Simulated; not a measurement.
# S4Re4Sb2, PBE: a self-consistent calculation at fixed positions

Program: an electronic-structure code (development build), plane waves with its own PAW datasets. The cell is a known structure type with other elements put in, at an estimated volume. It was generated, and needn't be a real material.

## Input

Lengths are in Å, energies in eV and positions fractional. Keys for the starting density, mixing and convergence are left out.

```yaml
crystal:
  lattice:
    - [6.455692, 0.0, 0.0]
    - [0.0, 3.15615, 0.0]
    - [-2.470513, 0.0, 8.942927]
  atoms:
    - { symbol: S, position: [0.2783, 0.25, 0.9891] }
    - { symbol: S, position: [0.7217, 0.75, 0.0109] }
    - { symbol: Re, position: [0.6645, 0.25, 0.4802] }
    - { symbol: Re, position: [0.3355, 0.75, 0.5198] }
    - { symbol: Sb, position: [0.9971, 0.25, 0.3378] }
    - { symbol: Sb, position: [0.0029, 0.75, 0.6622] }
    - { symbol: S, position: [0.526, 0.25, 0.6933] }
    - { symbol: S, position: [0.474, 0.75, 0.3067] }
    - { symbol: Re, position: [0.8943, 0.25, 0.8857] }
    - { symbol: Re, position: [0.1057, 0.75, 0.1143] }
kpoints:
  mp_grid: { grid: [3, 6, 2], shift: [0.0, 0.0, 0.5] }
magnetization:
  spin_polarized: false
scf:
  occupations: { method: gaussian, width: 0.2242 }
  lower_state_search: "off"
hamiltonian:
  pseudopotentials: { kind: paw }
  xc: pbe
basis:
  ecutwfc: 420
```

## Result

- Free energy: -60050.3211 eV per cell, -6005.0321 eV per atom (its zero depends on the PAW datasets)
- Energy extrapolated to zero smearing: -60050.2567 eV per cell
- Valence electrons: 114
- k-points at the start of the run: 12
- Spin: not polarised

Electrons near each atom are the smooth valence density's integral over a sphere (radii in Å: S 1.32, Re 1.40, Sb 1.40). The spheres may overlap, only waves up to 11 Å⁻¹ are summed, and the values aren't ionic charges.

| Atom | Electrons |
|---|---|
| S 1 | 5.48 |
| S 2 | 5.48 |
| Re 3 | 13.89 |
| Re 4 | 13.89 |
| Sb 5 | 13.26 |
| Sb 6 | 13.26 |
| S 7 | 5.67 |
| S 8 | 5.67 |
| Re 9 | 13.82 |
| Re 10 | 13.82 |

Long-wave Fourier components of the smooth valence density, as its integral over the cell times exp(-iG·r), in electrons:

| h k l | d, Å | Re | Im |
|---|---|---|---|
| 0 0 1 | 8.943 | -14.2 | 0.00 |
| 1 0 0 | 6.223 | 21.6 | 0.00 |
| 1 0 -1 | 5.897 | 24.0 | 0.00 |
| 1 0 1 | 4.569 | 7.16 | 0.00 |
| 0 0 2 | 4.471 | 16.5 | 0.00 |
| 1 0 -2 | 4.200 | 2.22 | 0.00 |
| 1 0 2 | 3.245 | -25.5 | 0.00 |
| 2 0 -1 | 3.216 | 5.53 | 0.00 |
| 2 0 0 | 3.111 | 14.4 | 0.00 |
| 1 0 -3 | 3.020 | 15.0 | 0.00 |
| 0 0 3 | 2.981 | 2.89 | 0.00 |
| 0 1 1 | 2.976 | -1.25 | 0.00 |
| 0 1 -1 | 2.976 | 1.25 | 0.00 |
| 2 0 -2 | 2.948 | -9.20 | 0.00 |

This state isn't known to be the ground state.
